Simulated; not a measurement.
# SmSe, ωPBEh: a self-consistent calculation at fixed positions

Program: an electronic-structure code (development build), plane waves with its own PAW datasets. The cell matches entry 9008721 of the Crystallography Open Database, at 0.999 times its volume per atom.

## Input

Lengths are in Å, energies in eV and positions fractional. Keys for the starting density, mixing and convergence are left out.

```yaml
crystal:
  lattice:
    - [0.0, 3.098613, 3.098613]
    - [3.098613, 0.0, 3.098613]
    - [3.098613, 3.098613, 0.0]
  atoms:
    - { symbol: Sm, position: [0.0, 0.0, 0.0] }
    - { symbol: Se, position: [0.5, 0.5, 0.5] }
kpoints:
  mp_grid: { grid: [3, 3, 3], shift: [0, 0, 0] }
magnetization:
  spin_polarized: false
scf:
  occupations: { method: fermi_dirac }
hamiltonian:
  pseudopotentials: { kind: paw }
  xc: wpbeh
basis:
  ecutwfc: 420
```

## Result

The hybrid ran on the mesh above. Its free energy and density were then corrected to a 5×5×5 mesh, by adding the change that a PBE run showed between the two meshes.

- Free energy: -13709.4499 eV per cell, -6854.7249 eV per atom (its zero depends on the PAW datasets)
- Valence electrons: 32
- Spin: not polarised

Electrons near each atom are the smooth valence density's integral over a sphere (radii in Å: Sm 1.40, Se 1.40). The spheres may overlap, only waves up to 11 Å⁻¹ are summed, and the values aren't ionic charges.

| Atom | Electrons |
|---|---|
| Sm 1 | 13.74 |
| Se 2 | 15.15 |

Long-wave Fourier components of the smooth valence density, as its integral over the cell times exp(-iG·r), in electrons:

| h k l | d, Å | Re | Im |
|---|---|---|---|
| 0 0 1 | 3.578 | -1.98 | 0.00 |
| 0 1 0 | 3.578 | -1.98 | 0.00 |
| 1 0 0 | 3.578 | -1.98 | 0.00 |
| 1 1 1 | 3.578 | -1.98 | 0.00 |
| 0 1 1 | 3.099 | 20.3 | 0.00 |
| 1 0 1 | 3.099 | 20.2 | 0.00 |
| 1 1 0 | 3.099 | 20.2 | 0.00 |
| 0 1 -1 | 2.191 | 14.6 | 0.00 |
| 1 0 -1 | 2.191 | 14.5 | 0.00 |
| 1 1 2 | 2.191 | 14.6 | 0.00 |
| 1 2 1 | 2.191 | 14.6 | 0.00 |
| 1 -1 0 | 2.191 | 14.6 | 0.00 |
| 2 1 1 | 2.191 | 14.6 | 0.00 |
| 0 1 2 | 1.869 | -2.52 | 0.00 |

A later search on this cell and these settings reached a lower state, so the state above isn't the ground state.
